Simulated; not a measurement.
# YSe, a composed functional: a self-consistent calculation at fixed positions

Program: an electronic-structure code (development build), plane waves with its own PAW datasets. The cell is a known structure type with other elements put in, at an estimated volume. It was generated, and needn't be a real material.

## Input

Lengths are in Å, energies in eV and positions fractional. Keys for the starting density, mixing and convergence are left out.

```yaml
crystal:
  lattice:
    - [0.0, 2.993495, 2.993495]
    - [2.993495, 0.0, 2.993495]
    - [2.993495, 2.993495, 0.0]
  atoms:
    - { symbol: "Y", position: [0.0, 0.0, 0.0] }
    - { symbol: Se, position: [0.5, 0.5, 0.5] }
kpoints:
  mp_grid: { grid: [5, 5, 5], shift: [0.0, 0.0, 0.0] }
magnetization:
  spin_polarized: false
scf:
  occupations: { method: gaussian, width: 0.0151 }
  lower_state_search: "off"
hamiltonian:
  pseudopotentials: { kind: paw }
  xc: { exchange: rpw86, correlation: pbe }
basis:
  ecutwfc: 420
```

## Result

- Free energy: -9393.0815 eV per cell, -4696.5407 eV per atom (its zero depends on the PAW datasets)
- Energy extrapolated to zero smearing: -9393.0811 eV per cell
- Valence electrons: 27
- k-points at the start of the run: 10
- Spin: not polarised

Electrons near each atom are the smooth valence density's integral over a sphere (radii in Å: Y 1.40, Se 1.40). The spheres may overlap, only waves up to 11 Å⁻¹ are summed, and the values aren't ionic charges.

| Atom | Electrons |
|---|---|
| Y 1 | 8.80 |
| Se 2 | 15.16 |

Long-wave Fourier components of the smooth valence density, as its integral over the cell times exp(-iG·r), in electrons:

| h k l | d, Å | Re | Im |
|---|---|---|---|
| 0 0 1 | 3.457 | -5.84 | 0.00 |
| 0 1 0 | 3.457 | -5.84 | 0.00 |
| 1 0 0 | 3.457 | -5.84 | 0.00 |
| 1 1 1 | 3.457 | -5.84 | 0.00 |
| 0 1 1 | 2.994 | 16.1 | 0.00 |
| 1 0 1 | 2.994 | 16.1 | 0.00 |
| 1 1 0 | 2.994 | 16.1 | 0.00 |
| 0 1 -1 | 2.117 | 11.4 | 0.00 |
| 1 0 -1 | 2.117 | 11.4 | 0.00 |
| 1 1 2 | 2.117 | 11.4 | 0.00 |
| 1 2 1 | 2.117 | 11.4 | 0.00 |
| 1 -1 0 | 2.117 | 11.4 | 0.00 |
| 2 1 1 | 2.117 | 11.4 | 0.00 |
| 0 1 2 | 1.805 | -4.67 | 0.00 |

This state isn't known to be the ground state.
